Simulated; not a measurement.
# AgCuNa2Te2, HSE06: a self-consistent calculation at fixed positions

Program: an electronic-structure code (development build), plane waves with its own PAW datasets. The cell is a crystal's, with a point defect. It was generated, and needn't be a real material.

## Input

Lengths are in Å, energies in eV and positions fractional. Keys for the starting density, mixing and convergence are left out.

```yaml
crystal:
  lattice:
    - [4.448756, -0.048836, -0.054218]
    - [-0.048836, 4.502137, 0.082409]
    - [-0.088012, 0.133773, 7.288676]
  atoms:
    - { symbol: Ag, position: [0.776283, 0.25976, 0.502752], spin: 0.0 }
    - { symbol: Cu, position: [0.238957, 0.753225, 0.503834], spin: 1.0 }
    - { symbol: Na, position: [0.243104, 0.249586, 0.164336], spin: 0.0 }
    - { symbol: Na, position: [0.754762, 0.737875, 0.8347], spin: 0.0 }
    - { symbol: Te, position: [0.253339, 0.255899, 0.720887], spin: 0.0 }
    - { symbol: Te, position: [0.744161, 0.766234, 0.278492], spin: 0.0 }
kpoints:
  mp_grid: { grid: [2, 2, 2], shift: [0, 0, 0] }
magnetization:
  spin_polarized: true
scf:
  occupations: { method: methfessel_paxton, width: 0.0215 }
hamiltonian:
  pseudopotentials: { kind: paw }
  xc: hse06
basis:
  ecutwfc: 420
```

## Result

The hybrid ran on the mesh above. Its free energy and density were then corrected to a 4×4×3 mesh, by adding the change that a PBE run showed between the two meshes.

- Free energy: -31163.4972 eV per cell, -5193.9162 eV per atom (its zero depends on the PAW datasets)
- Valence electrons: 88
- k-points at the start of the run: 8
- Spin: collinear, with every site's spin moment under 0.01 μB

Electrons near each atom are the smooth valence density's integral over a sphere (radii in Å: Ag 1.40, Cu 1.40, Na 1.40, Te 1.40). The spheres may overlap, only waves up to 11 Å⁻¹ are summed, and the values aren't ionic charges.

| Atom | Electrons |
|---|---|
| Ag 1 | 18.19 |
| Cu 2 | 18.37 |
| Na 3 | 8.22 |
| Na 4 | 8.22 |
| Te 5 | 14.24 |
| Te 6 | 14.21 |

Long-wave Fourier components of the smooth valence density, as its integral over the cell times exp(-iG·r), in electrons:

| h k l | d, Å | Re | Im |
|---|---|---|---|
| 0 0 1 | 7.284 | -32.4 | 0.75 |
| 0 1 0 | 4.499 | -0.36 | 1.03 |
| 1 0 0 | 4.447 | 3.56 | -1.27 |
| 0 1 1 | 3.891 | 10.0 | -3.45 |
| 1 0 -1 | 3.836 | -13.2 | 1.39 |
| 0 1 -1 | 3.767 | -9.31 | 0.59 |
| 1 0 1 | 3.756 | 6.66 | 1.75 |
| 0 0 2 | 3.642 | 2.57 | -1.38 |
| 1 -1 0 | 3.197 | 5.21 | 1.12 |
| 1 1 0 | 3.130 | -5.34 | -1.62 |
| 1 -1 -1 | 2.974 | 28.5 | 0.02 |
| 1 1 1 | 2.885 | -29.7 | 2.08 |
| 1 -1 1 | 2.882 | 31.9 | -0.94 |
| 0 1 2 | 2.882 | -18.3 | 2.04 |

This state isn't known to be the ground state.
